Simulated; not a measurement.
# SPu, r2SCAN: a self-consistent calculation at fixed positions

Program: an electronic-structure code (development build), plane waves with its own PAW datasets. The cell matches entry 1522302 of the Crystallography Open Database, at 1.034 times its volume per atom.

## Input

Lengths are in Å, energies in eV and positions fractional. Keys for the starting density, mixing and convergence are left out.

```yaml
crystal:
  lattice:
    - [0.0, 2.80208425, 2.80208425]
    - [2.80208425, 0.0, 2.80208425]
    - [2.80208425, 2.80208425, 0.0]
  atoms:
    - { symbol: S, position: [0.5, 0.5, 0.5] }
    - { symbol: Pu, position: [0.0, 0.0, 0.0] }
kpoints:
  mp_grid: { grid: [6, 6, 6], shift: [0.0, 0.0, 0.0] }
magnetization:
  spin_polarized: false
scf:
  occupations: { method: fermi_dirac }
  lower_state_search: standard
hamiltonian:
  pseudopotentials: { kind: paw }
  xc: r2scan
basis:
  ecutwfc: 500
```

## Result

- Free energy: -15985.5712 eV per cell, -7992.7856 eV per atom (its zero depends on the PAW datasets)
- Energy extrapolated to zero smearing: -15985.5123 eV per cell
- Valence electrons: 22
- k-points at the start of the run: 112 (the crystal's symmetry wasn't imposed)
- Spin: not polarised

Electrons near each atom are the smooth valence density's integral over a sphere (radii in Å: S 1.32, Pu 1.40). The spheres may overlap, only waves up to 11 Å⁻¹ are summed, and the values aren't ionic charges.

| Atom | Electrons |
|---|---|
| S 1 | 5.56 |
| Pu 2 | 13.26 |

Long-wave Fourier components of the smooth valence density, as the integral over the cell of the density times exp(-iG·r), in electrons:

| h k l | d, Å | Re | Im |
|---|---|---|---|
| 0 0 1 | 3.236 | 5.15 | 0.00 |
| 0 1 0 | 3.236 | 5.15 | 0.00 |
| 1 0 0 | 3.236 | 5.15 | 0.00 |
| 1 1 1 | 3.236 | 5.15 | 0.00 |
| 0 1 1 | 2.802 | 9.06 | 0.00 |
| 1 0 1 | 2.802 | 9.06 | 0.00 |
| 1 1 0 | 2.802 | 9.06 | 0.00 |
| 0 1 -1 | 1.981 | 4.14 | 0.00 |
| 1 0 -1 | 1.981 | 4.14 | 0.00 |
| 1 1 2 | 1.981 | 4.14 | 0.00 |
| 1 -1 0 | 1.981 | 4.14 | 0.00 |
| 1 2 1 | 1.981 | 4.14 | 0.00 |
| 2 1 1 | 1.981 | 4.14 | 0.00 |
| 0 1 2 | 1.690 | 1.85 | 0.00 |

This state isn't known to be the ground state.
